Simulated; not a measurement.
# RhZr, r2SCAN: a self-consistent calculation at fixed positions

Program: an electronic-structure code (development build), plane waves with its own PAW datasets. The cell is a known structure type with other elements put in, at an estimated volume. It was generated, and needn't be a real material.

## Input

Lengths are in Å, energies in eV and positions fractional. Keys for the starting density, mixing and convergence are left out.

```yaml
crystal:
  lattice:
    - [3.168387, 0.0, 0.0]
    - [0.0, 3.168387, 0.0]
    - [0.0, 0.0, 3.168387]
  atoms:
    - { symbol: Rh, position: [0.5, 0.5, 0.5] }
    - { symbol: Zr, position: [0.0, 0.0, 0.0] }
kpoints:
  mp_grid: { grid: [6, 6, 6], shift: [0.5, 0.5, 0.5] }
magnetization:
  spin_polarized: false
scf:
  occupations: { method: fermi_dirac }
  lower_state_search: "off"
hamiltonian:
  pseudopotentials: { kind: paw }
  xc: r2scan
basis:
  ecutwfc: 500
```

## Result

- Free energy: -10611.6757 eV per cell, -5305.8378 eV per atom (its zero depends on the PAW datasets)
- Energy extrapolated to zero smearing: -10611.6344 eV per cell
- Valence electrons: 29
- k-points at the start of the run: 10
- Spin: not polarised

Electrons near each atom are the smooth valence density's integral over a sphere (radii in Å: Rh 1.40, Zr 1.40). The spheres may overlap, only waves up to 11 Å⁻¹ are summed, and the values aren't ionic charges.

| Atom | Electrons |
|---|---|
| Rh 1 | 16.61 |
| Zr 2 | 10.30 |

Long-wave Fourier components of the smooth valence density, as its integral over the cell times exp(-iG·r), in electrons:

| h k l | d, Å | Re | Im |
|---|---|---|---|
| 0 0 1 | 3.168 | -4.95 | 0.00 |
| 0 1 0 | 3.168 | -4.95 | 0.00 |
| 1 0 0 | 3.168 | -4.95 | 0.00 |
| 0 1 1 | 2.240 | 11.7 | 0.00 |
| 0 1 -1 | 2.240 | 11.7 | 0.00 |
| 1 0 1 | 2.240 | 11.7 | 0.00 |
| 1 0 -1 | 2.240 | 11.7 | 0.00 |
| 1 1 0 | 2.240 | 11.7 | 0.00 |
| 1 -1 0 | 2.240 | 11.7 | 0.00 |
| 1 1 1 | 1.829 | -3.05 | 0.00 |
| 1 1 -1 | 1.829 | -3.05 | 0.00 |
| 1 -1 1 | 1.829 | -3.05 | 0.00 |
| 1 -1 -1 | 1.829 | -3.05 | 0.00 |
| 0 0 2 | 1.584 | 5.98 | 0.00 |

This state isn't known to be the ground state.
